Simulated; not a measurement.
# AuCl4K2, Hartree-Fock: a self-consistent calculation at fixed positions

Program: an electronic-structure code (development build), plane waves with its own PAW datasets. The cell is a known structure type with other elements put in, then strained and with its atoms displaced. It was generated, and needn't be a real material.

## Input

Lengths are in Å, energies in eV and positions fractional. Keys for the starting density, mixing and convergence are left out.

```yaml
crystal:
  lattice:
    - [6.829053, -0.002893, 0.005388]
    - [-0.002893, 6.838194, -0.00887]
    - [0.003134, -0.005159, 3.97558]
  atoms:
    - { symbol: Au, position: [0.005123, 0.998753, 0.005628] }
    - { symbol: Cl, position: [0.222049, 0.222767, 0.001934] }
    - { symbol: Cl, position: [0.763596, 0.231378, 0.005211] }
    - { symbol: Cl, position: [0.762826, 0.775296, 0.984238] }
    - { symbol: Cl, position: [0.234451, 0.760975, 0.004434] }
    - { symbol: K, position: [0.494717, 0.00137, 0.504721] }
    - { symbol: K, position: [0.994504, 0.494001, 0.490986] }
kpoints:
  mp_grid: { grid: [2, 2, 3], shift: [0, 0, 0] }
magnetization:
  spin_polarized: false
scf:
  occupations: { method: cold, width: 0.0249 }
hamiltonian:
  pseudopotentials: { kind: paw }
  xc: hf
basis:
  ecutwfc: 420
```

## Result

The hybrid ran on the mesh above. Its free energy and density were then corrected to a 3×3×5 mesh, by adding the change that a PBE run showed between the two meshes.

- Free energy: -20327.7376 eV per cell, -2903.9625 eV per atom (its zero depends on the PAW datasets)
- Valence electrons: 65
- k-points at the start of the run: 8
- Spin: not polarised

Electrons near each atom are the smooth valence density's integral over a sphere (radii in Å: Au 1.40, Cl 1.28, K 1.40). The spheres may overlap, only waves up to 11 Å⁻¹ are summed, and the values aren't ionic charges.

| Atom | Electrons |
|---|---|
| Au 1 | 18.38 |
| Cl 2 | 6.51 |
| Cl 3 | 6.37 |
| Cl 4 | 6.39 |
| Cl 5 | 6.39 |
| K 6 | 7.84 |
| K 7 | 7.83 |

Long-wave Fourier components of the smooth valence density, as its integral over the cell times exp(-iG·r), in electrons:

| h k l | d, Å | Re | Im |
|---|---|---|---|
| 0 1 0 | 6.838 | 20.2 | -0.17 |
| 1 0 0 | 6.829 | 19.7 | -0.43 |
| 1 -1 0 | 4.834 | 1.86 | -0.24 |
| 1 1 0 | 4.830 | 2.24 | -1.27 |
| 0 0 1 | 3.976 | 21.0 | -0.54 |
| 0 1 -1 | 3.441 | 15.6 | 0.30 |
| 1 0 1 | 3.438 | 14.4 | -1.32 |
| 1 0 -1 | 3.433 | 15.2 | 0.56 |
| 0 1 1 | 3.433 | 14.6 | 0.43 |
| 0 2 0 | 3.419 | 8.01 | 0.03 |
| 2 0 0 | 3.414 | 7.82 | -0.95 |
| 1 -1 1 | 3.075 | 22.3 | 0.39 |
| 1 1 -1 | 3.071 | 22.6 | 0.86 |
| 1 1 1 | 3.068 | 22.4 | -0.77 |

This state isn't known to be the ground state.
